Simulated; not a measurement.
# Ag8Se4, PBEsol: a self-consistent calculation at fixed positions

Program: an electronic-structure code (development build), plane waves with its own PAW datasets. The cell is a crystal's, with a point defect. It was generated, and needn't be a real material. It carries a charge of +2 e.

## Input

Lengths are in Å, energies in eV and positions fractional. Keys for the starting density, mixing and convergence are left out.

```yaml
crystal:
  lattice:
    - [4.338938, 0.002814, -0.015619]
    - [0.004589, 6.975872, -0.007834]
    - [-0.028004, -0.008614, 7.738978]
  atoms:
    - { symbol: Ag, position: [0.857732, 0.063019, 0.440309] }
    - { symbol: Ag, position: [0.604499, 0.914904, 0.976872] }
    - { symbol: Ag, position: [0.378619, 0.376681, 0.509641] }
    - { symbol: Ag, position: [0.105294, 0.613001, 0.070569] }
    - { symbol: Ag, position: [0.454606, 0.724627, 0.375132] }
    - { symbol: Se, position: [0.073499, 0.225592, 0.842719] }
    - { symbol: Ag, position: [0.960188, 0.724546, 0.606879] }
    - { symbol: Ag, position: [0.522702, 0.244451, 0.144921] }
    - { symbol: Ag, position: [0.099231, 0.025686, 0.17604] }
    - { symbol: Se, position: [0.391869, 0.043892, 0.632137] }
    - { symbol: Se, position: [0.646416, 0.496645, 0.876815] }
    - { symbol: Se, position: [0.910651, 0.548227, 0.390419] }
kpoints:
  mp_grid: { grid: [4, 3, 3], shift: [0.5, 0.0, 0.0] }
magnetization:
  spin_polarized: false
scf:
  occupations: { method: fermi_dirac }
  lower_state_search: "off"
hamiltonian:
  pseudopotentials: { kind: paw }
  xc: pbesol
total_charge: 2
basis:
  ecutwfc: 420
```

## Result

- Free energy: -81896.7154 eV per cell, -6824.7263 eV per atom (its zero depends on the PAW datasets)
- Energy extrapolated to zero smearing: -81896.6379 eV per cell
- Valence electrons: 214
- k-points at the start of the run: 18
- Spin: not polarised

Electrons near each atom are the smooth valence density's integral over a sphere (radii in Å: Ag 1.40, Se 1.40). The spheres may overlap, only waves up to 11 Å⁻¹ are summed, and the values aren't ionic charges.

| Atom | Electrons |
|---|---|
| Ag 1 | 18.16 |
| Ag 2 | 17.88 |
| Ag 3 | 18.07 |
| Ag 4 | 17.92 |
| Ag 5 | 18.16 |
| Se 6 | 14.71 |
| Ag 7 | 18.30 |
| Ag 8 | 18.02 |
| Ag 9 | 18.23 |
| Se 10 | 14.98 |
| Se 11 | 14.78 |
| Se 12 | 15.59 |

Long-wave Fourier components of the smooth valence density, as the integral over the cell of the density times exp(-iG·r), in electrons:

| h k l | d, Å | Re | Im |
|---|---|---|---|
| 0 0 1 | 7.739 | -10.9 | -17.4 |
| 0 1 0 | 6.976 | 5.35 | 1.09 |
| 0 1 -1 | 5.187 | -0.48 | -5.10 |
| 0 1 1 | 5.176 | 9.14 | -11.7 |
| 1 0 0 | 4.339 | 0.45 | -2.64 |
| 0 0 2 | 3.869 | 36.2 | -0.90 |
| 1 0 -1 | 3.796 | -0.78 | 2.82 |
| 1 0 1 | 3.773 | -8.40 | 0.95 |
| 1 1 0 | 3.687 | -10.9 | 12.3 |
| 1 -1 0 | 3.682 | 7.68 | -13.4 |
| 0 2 0 | 3.488 | 12.2 | -27.7 |
| 0 1 -2 | 3.387 | -4.77 | 34.4 |
| 0 1 2 | 3.381 | -12.2 | -9.92 |
| 1 1 -1 | 3.338 | -12.7 | 10.7 |

This state isn't known to be the ground state.
